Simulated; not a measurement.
# KBrO3, PBE: a self-consistent calculation at fixed positions

Program: an electronic-structure code (development build), plane waves with its own PAW datasets. The cell is strained, with displaced atoms. It was generated, and needn't be a real material.

## Input

Lengths are in Å, energies in eV and positions fractional. Keys for the starting density, mixing and convergence are left out.

```yaml
crystal:
  lattice:
    - [2.947453, 1.722659, 2.695994]
    - [-2.904067, 1.686914, 2.670866]
    - [-0.009262, -3.473153, 2.72397]
  atoms:
    - { symbol: K, position: [0.977683, 0.028427, 0.969339] }
    - { symbol: Br, position: [0.475668, 0.525816, 0.47688] }
    - { symbol: O, position: [0.523047, 0.106317, 0.559414] }
    - { symbol: O, position: [0.543785, 0.578181, 0.116229] }
    - { symbol: O, position: [0.083384, 0.556194, 0.533527] }
kpoints:
  mp_grid: { grid: [4, 4, 4], shift: [0.5, 0.5, 0.5] }
magnetization:
  spin_polarized: false
scf:
  occupations: { method: fermi_dirac }
  lower_state_search: "off"
hamiltonian:
  pseudopotentials: { kind: paw }
  xc: pbe
basis:
  ecutwfc: 420
```

## Result

- Free energy: -6018.5653 eV per cell, -1203.7131 eV per atom (its zero depends on the PAW datasets)
- Energy extrapolated to zero smearing: -6018.5653 eV per cell
- Valence electrons: 34
- k-points at the start of the run: 32
- Spin: not polarised

Electrons near each atom are the smooth valence density's integral over a sphere (radii in Å: K 1.40, Br 1.40, O 0.95). The spheres may overlap, only waves up to 11 Å⁻¹ are summed, and the values aren't ionic charges.

| Atom | Electrons |
|---|---|
| K 1 | 7.83 |
| Br 2 | 7.89 |
| O 3 | 5.61 |
| O 4 | 5.80 |
| O 5 | 5.69 |

Long-wave Fourier components of the smooth valence density, as the integral over the cell of the density times exp(-iG·r), in electrons:

| h k l | d, Å | Re | Im |
|---|---|---|---|
| 0 0 1 | 4.392 | -3.86 | 0.23 |
| 1 0 0 | 4.326 | -3.27 | -0.12 |
| 0 1 0 | 4.266 | -2.95 | 0.53 |
| 1 0 1 | 3.185 | 5.77 | 7.23 |
| 0 1 1 | 3.175 | 8.02 | 5.86 |
| 1 1 0 | 3.163 | 5.18 | 3.49 |
| 1 0 -1 | 2.989 | 3.53 | 0.19 |
| 0 1 -1 | 2.957 | 2.72 | -2.92 |
| 1 -1 0 | 2.925 | 3.06 | 1.76 |
| 1 1 1 | 2.697 | 6.28 | -11.1 |
| 1 1 -1 | 2.454 | 12.6 | -4.78 |
| 1 -1 -1 | 2.441 | 10.8 | 6.37 |
| 1 -1 1 | 2.429 | 12.6 | -1.39 |
| 0 0 2 | 2.196 | 10.1 | -5.56 |

This state isn't known to be the ground state.
